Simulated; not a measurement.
# Br8Pa2, a composed functional: a self-consistent calculation at fixed positions

Program: an electronic-structure code (development build), plane waves with its own PAW datasets. The cell matches entry 1527192 of the Crystallography Open Database, at 1.033 times its volume per atom.

## Input

Lengths are in Å, energies in eV and positions fractional. Keys for the starting density, mixing and convergence are left out.

```yaml
crystal:
  lattice:
    - [-4.459727, 4.459727, 4.021537]
    - [4.459727, -4.459727, 4.021537]
    - [4.459727, 4.459727, -4.021537]
  atoms:
    - { symbol: Br, position: [0.361, 0.804, 0.557] }
    - { symbol: Br, position: [0.804, 0.747, 0.443] }
    - { symbol: Br, position: [0.747, 0.804, 0.943] }
    - { symbol: Br, position: [0.804, 0.361, 0.057] }
    - { symbol: Br, position: [0.639, 0.196, 0.443] }
    - { symbol: Br, position: [0.196, 0.639, 0.943] }
    - { symbol: Br, position: [0.253, 0.196, 0.057] }
    - { symbol: Br, position: [0.196, 0.253, 0.557] }
    - { symbol: Pa, position: [0.125, 0.875, 0.25] }
    - { symbol: Pa, position: [0.875, 0.125, 0.75] }
kpoints:
  mp_grid: { grid: [3, 3, 3], shift: [0.5, 0.5, 0.5] }
magnetization:
  spin_polarized: false
scf:
  occupations: { method: fermi_dirac }
  lower_state_search: "off"
hamiltonian:
  pseudopotentials: { kind: paw }
  xc: { exchange: pbe, correlation: vwn5 }
basis:
  ecutwfc: 420
```

## Result

- Free energy: -50113.7371 eV per cell, -5011.3737 eV per atom (its zero depends on the PAW datasets)
- Energy extrapolated to zero smearing: -50113.4355 eV per cell
- Valence electrons: 82
- k-points at the start of the run: 6
- Spin: not polarised

Electrons near each atom are the smooth valence density's integral over a sphere (radii in Å: Br 1.40, Pa 1.40). The spheres may overlap, only waves up to 11 Å⁻¹ are summed, and the values aren't ionic charges.

| Atom | Electrons |
|---|---|
| Br 1 | 6.16 |
| Br 2 | 6.16 |
| Br 3 | 6.16 |
| Br 4 | 6.16 |
| Br 5 | 6.16 |
| Br 6 | 6.16 |
| Br 7 | 6.16 |
| Br 8 | 6.16 |
| Pa 9 | 9.65 |
| Pa 10 | 9.65 |

Long-wave Fourier components of the smooth valence density, as its integral over the cell times exp(-iG·r), in electrons:

| h k l | d, Å | Re | Im |
|---|---|---|---|
| 0 1 0 | 5.973 | 13.5 | 0.00 |
| 0 1 -1 | 5.973 | -13.5 | 0.00 |
| 1 0 0 | 5.973 | 13.5 | 0.00 |
| 1 0 -1 | 5.973 | 13.5 | 0.00 |
| 1 -1 1 | 4.460 | -19.9 | 0.00 |
| 1 -1 -1 | 4.460 | 19.9 | 0.00 |
| 0 1 1 | 3.574 | -0.15 | 0.00 |
| 0 1 -2 | 3.574 | 0.15 | 0.00 |
| 1 0 1 | 3.574 | 0.15 | 0.00 |
| 1 0 -2 | 3.574 | 0.15 | 0.00 |
| 1 -2 0 | 3.574 | 0.15 | 0.00 |
| 1 -2 1 | 3.574 | 0.15 | 0.00 |
| 2 -1 0 | 3.574 | 0.15 | 0.00 |
| 2 -1 -1 | 3.574 | -0.15 | 0.00 |

This state isn't known to be the ground state.
